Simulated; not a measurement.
# Ta5As4, a composed functional: a self-consistent calculation at fixed positions

Program: an electronic-structure code (development build), plane waves with its own PAW datasets. The cell is disordered. It was generated, and needn't be a real material.

## Input

Lengths are in Å, energies in eV and positions fractional. Keys for the starting density, mixing and convergence are left out.

```yaml
crystal:
  lattice:
    - [5.00788, 0.031351, 4.751376]
    - [0.705618, 5.344958, -0.129205]
    - [-1.878522, -0.420031, 5.25555]
  atoms:
    - { symbol: Ta, position: [0.205137, 0.30905, 0.838694] }
    - { symbol: As, position: [0.912402, 0.233134, 0.305149] }
    - { symbol: As, position: [0.110177, 0.819328, 0.992503] }
    - { symbol: As, position: [0.850959, 0.300944, 0.76098] }
    - { symbol: As, position: [0.753555, 0.987036, 0.061061] }
    - { symbol: Ta, position: [0.329485, 0.165856, 0.258419] }
    - { symbol: Ta, position: [0.627957, 0.966451, 0.617289] }
    - { symbol: Ta, position: [0.482252, 0.618188, 0.012744] }
    - { symbol: Ta, position: [0.061935, 0.68502, 0.495687] }
kpoints:
  mp_grid: { grid: [3, 4, 4], shift: [0.0, 0.5, 0.0] }
magnetization:
  spin_polarized: false
scf:
  occupations: { method: fermi_dirac }
  lower_state_search: "off"
hamiltonian:
  pseudopotentials: { kind: paw }
  xc: { exchange: r2scan, correlation: pbesol }
basis:
  ecutwfc: 500
```

## Result

- Free energy: -69256.5140 eV per cell, -7695.1682 eV per atom (its zero depends on the PAW datasets)
- Energy extrapolated to zero smearing: -69256.4000 eV per cell
- Valence electrons: 125
- k-points at the start of the run: 24
- Spin: not polarised

Electrons near each atom are the smooth valence density's integral over a sphere (radii in Å: Ta 1.40, As 1.40). The spheres may overlap, only waves up to 11 Å⁻¹ are summed, and the values aren't ionic charges.

| Atom | Electrons |
|---|---|
| Ta 1 | 11.12 |
| As 2 | 14.51 |
| As 3 | 14.36 |
| As 4 | 14.48 |
| As 5 | 14.46 |
| Ta 6 | 11.05 |
| Ta 7 | 10.97 |
| Ta 8 | 11.04 |
| Ta 9 | 10.90 |

Long-wave Fourier components of the smooth valence density, as its integral over the cell times exp(-iG·r), in electrons:

| h k l | d, Å | Re | Im |
|---|---|---|---|
| 1 0 0 | 6.244 | 19.5 | 5.14 |
| 0 1 0 | 5.276 | 15.4 | -12.4 |
| 1 0 1 | 5.100 | -9.84 | -4.45 |
| 0 0 1 | 5.029 | 18.5 | 0.70 |
| 1 1 0 | 4.376 | 6.02 | 7.27 |
| 0 1 -1 | 4.046 | 5.22 | 17.3 |
| 1 -1 1 | 3.797 | 12.1 | -2.54 |
| 1 -1 0 | 3.755 | -11.5 | 19.5 |
| 1 1 1 | 3.548 | 15.8 | -0.74 |
| 2 0 1 | 3.358 | 3.26 | -8.64 |
| 0 1 1 | 3.336 | 3.56 | -1.50 |
| 1 0 -1 | 3.298 | -0.02 | -3.63 |
| 2 0 0 | 3.122 | -5.28 | 1.71 |
| 1 1 -1 | 3.099 | 12.4 | 5.37 |

This state isn't known to be the ground state.
